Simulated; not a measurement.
# Co2VGaCsH, PBE +U: a self-consistent calculation at fixed positions

Program: an electronic-structure code (development build), plane waves with its own PAW datasets. The cell is a stack of two films. It was generated, and needn't be a real material.

## Input

Lengths are in Å, energies in eV and positions fractional. Keys for the starting density, mixing and convergence are left out.

```yaml
crystal:
  lattice:
    - [4.248728, 0.117305, -0.043729]
    - [2.022775, -3.711549, -0.14196]
    - [-0.077533, 0.245875, 7.448777]
  atoms:
    - { symbol: Co, position: [0.390506, 0.787992, 0.150198], spin: 3.0 }
    - { symbol: Co, position: [0.045009, 0.450975, 0.346563], spin: -3.0 }
    - { symbol: V, position: [0.693433, 0.179165, 0.237966], spin: 2.0 }
    - { symbol: Ga, position: [0.020987, 0.467694, 0.052259] }
    - { symbol: Cs, position: [0.525338, 0.980861, 0.549513] }
    - { symbol: H, position: [0.163935, 0.635018, 0.793562] }
kpoints:
  mp_grid: { grid: [5, 5, 3], shift: [0.5, 0.0, 0.5] }
magnetization:
  spin_polarized: true
scf:
  occupations: { method: fermi_dirac }
hamiltonian:
  pseudopotentials: { kind: paw }
  xc: pbe
  hubbard:
    sites:
      - { species: Co, l: d, u_eff: 5.25 }
      - { species: V, l: d, u_eff: 4.94 }
    projectors: all-electron-ortho-atomic
basis:
  ecutwfc: 420
```

## Result

- Free energy: -22621.5345 eV per cell, -3770.2557 eV per atom (its zero depends on the PAW datasets)
- Energy extrapolated to zero smearing: -22621.5018 eV per cell
- Valence electrons: 70
- k-points at the start of the run: 38
- Spin: collinear
- Total spin moment of the cell: about -0.1 μB

Electrons near each atom are the smooth valence density's integral over a sphere (radii in Å: Co 1.39, V 1.40, Ga 1.40, Cs 1.40, H 0.66). The spheres may overlap, only waves up to 11 Å⁻¹ are summed, and the values aren't ionic charges. The spin moments are the program's own, from other spheres that don't overlap.

| Atom | Electrons | Spin moment, μB |
|---|---|---|
| Co 1 | 16.56 | -1.82 |
| Co 2 | 16.77 | -1.69 |
| V 3 | 12.32 | 2.65 |
| Ga 4 | 12.21 | -0.01 |
| Cs 5 | 6.82 | 0.02 |
| H 6 | 0.54 | 0.01 |

Long-wave Fourier components of the smooth valence density, as its integral over the cell times exp(-iG·r), in electrons:

| h k l | d, Å | Re | Im |
|---|---|---|---|
| 0 0 1 | 7.436 | 5.96 | -38.9 |
| 1 0 0 | 3.787 | 5.43 | -5.02 |
| 0 1 0 | 3.760 | -12.0 | -0.31 |
| 0 0 2 | 3.718 | -8.06 | -9.73 |
| 1 1 0 | 3.611 | -14.9 | -5.64 |
| 0 1 -1 | 3.448 | -0.84 | -0.56 |
| 1 0 1 | 3.391 | -2.27 | -6.92 |
| 1 0 -1 | 3.358 | 0.33 | -1.23 |
| 1 1 -1 | 3.316 | 10.3 | -9.05 |
| 0 1 1 | 3.270 | -5.26 | 14.6 |
| 1 1 1 | 3.184 | 1.01 | -4.48 |
| 0 1 -2 | 2.735 | -16.8 | 13.3 |
| 1 0 2 | 2.669 | 2.92 | 12.3 |
| 1 1 -2 | 2.659 | -1.64 | 7.12 |

This state isn't known to be the ground state.
